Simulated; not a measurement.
# PtF6Zn, r2SCAN: a self-consistent calculation at fixed positions

Program: an electronic-structure code (development build), plane waves with its own PAW datasets. The cell is strained, with displaced atoms. It was generated, and needn't be a real material.

## Input

Lengths are in Å, energies in eV and positions fractional. Keys for the starting density, mixing and convergence are left out.

```yaml
crystal:
  lattice:
    - [2.485719, 4.348137, -0.011567]
    - [-2.505157, 4.35936, -0.006556]
    - [0.001845, -2.912178, 4.662914]
  atoms:
    - { symbol: Pt, position: [0.03306, 0.996386, 0.031448] }
    - { symbol: F, position: [0.230041, 0.608885, 0.692715] }
    - { symbol: F, position: [0.853608, 0.295264, 0.767932] }
    - { symbol: F, position: [0.5814, 0.85319, 0.727931] }
    - { symbol: F, position: [0.740946, 0.318961, 0.219342] }
    - { symbol: F, position: [0.150572, 0.72229, 0.266208] }
    - { symbol: F, position: [0.40993, 0.145094, 0.266422] }
    - { symbol: Zn, position: [0.462564, 0.459411, 0.469053] }
kpoints:
  mp_grid: { grid: [5, 4, 4], shift: [0.0, 0.5, 0.0] }
magnetization:
  spin_polarized: false
scf:
  occupations: { method: fermi_dirac }
  lower_state_search: "off"
hamiltonian:
  pseudopotentials: { kind: paw }
  xc: r2scan
basis:
  ecutwfc: 500
```

## Result

- Free energy: -20714.3138 eV per cell, -2589.2892 eV per atom (its zero depends on the PAW datasets)
- Energy extrapolated to zero smearing: -20714.3126 eV per cell
- Valence electrons: 72
- k-points at the start of the run: 40
- Spin: not polarised

Electrons near each atom are the smooth valence density's integral over a sphere (radii in Å: Pt 1.40, F 0.96, Zn 1.40). The spheres may overlap, only waves up to 11 Å⁻¹ are summed, and the values aren't ionic charges.

| Atom | Electrons |
|---|---|
| Pt 1 | 16.96 |
| F 2 | 6.78 |
| F 3 | 6.68 |
| F 4 | 6.63 |
| F 5 | 6.82 |
| F 6 | 6.79 |
| F 7 | 6.95 |
| Zn 8 | 14.29 |

Long-wave Fourier components of the smooth valence density, as the integral over the cell of the density times exp(-iG·r), in electrons:

| h k l | d, Å | Re | Im |
|---|---|---|---|
| 0 0 1 | 4.657 | 1.47 | -4.77 |
| 1 1 -1 | 4.162 | -1.36 | -2.73 |
| 0 1 0 | 4.143 | 1.28 | -3.56 |
| 1 0 0 | 4.124 | 0.82 | -5.26 |
| 1 1 0 | 3.688 | 25.4 | 4.00 |
| 0 1 -1 | 3.686 | 27.9 | 2.03 |
| 1 0 -1 | 3.681 | 26.5 | 3.44 |
| 1 1 -2 | 2.730 | 12.1 | 3.89 |
| 0 1 1 | 2.720 | 10.9 | -3.78 |
| 1 0 1 | 2.711 | 13.2 | 3.95 |
| 1 2 -1 | 2.514 | 4.58 | 4.95 |
| 2 1 -1 | 2.504 | 5.50 | 1.02 |
| 1 -1 0 | 2.495 | -1.70 | -1.53 |
| 1 0 -2 | 2.350 | 3.25 | 1.07 |

This state isn't known to be the ground state.
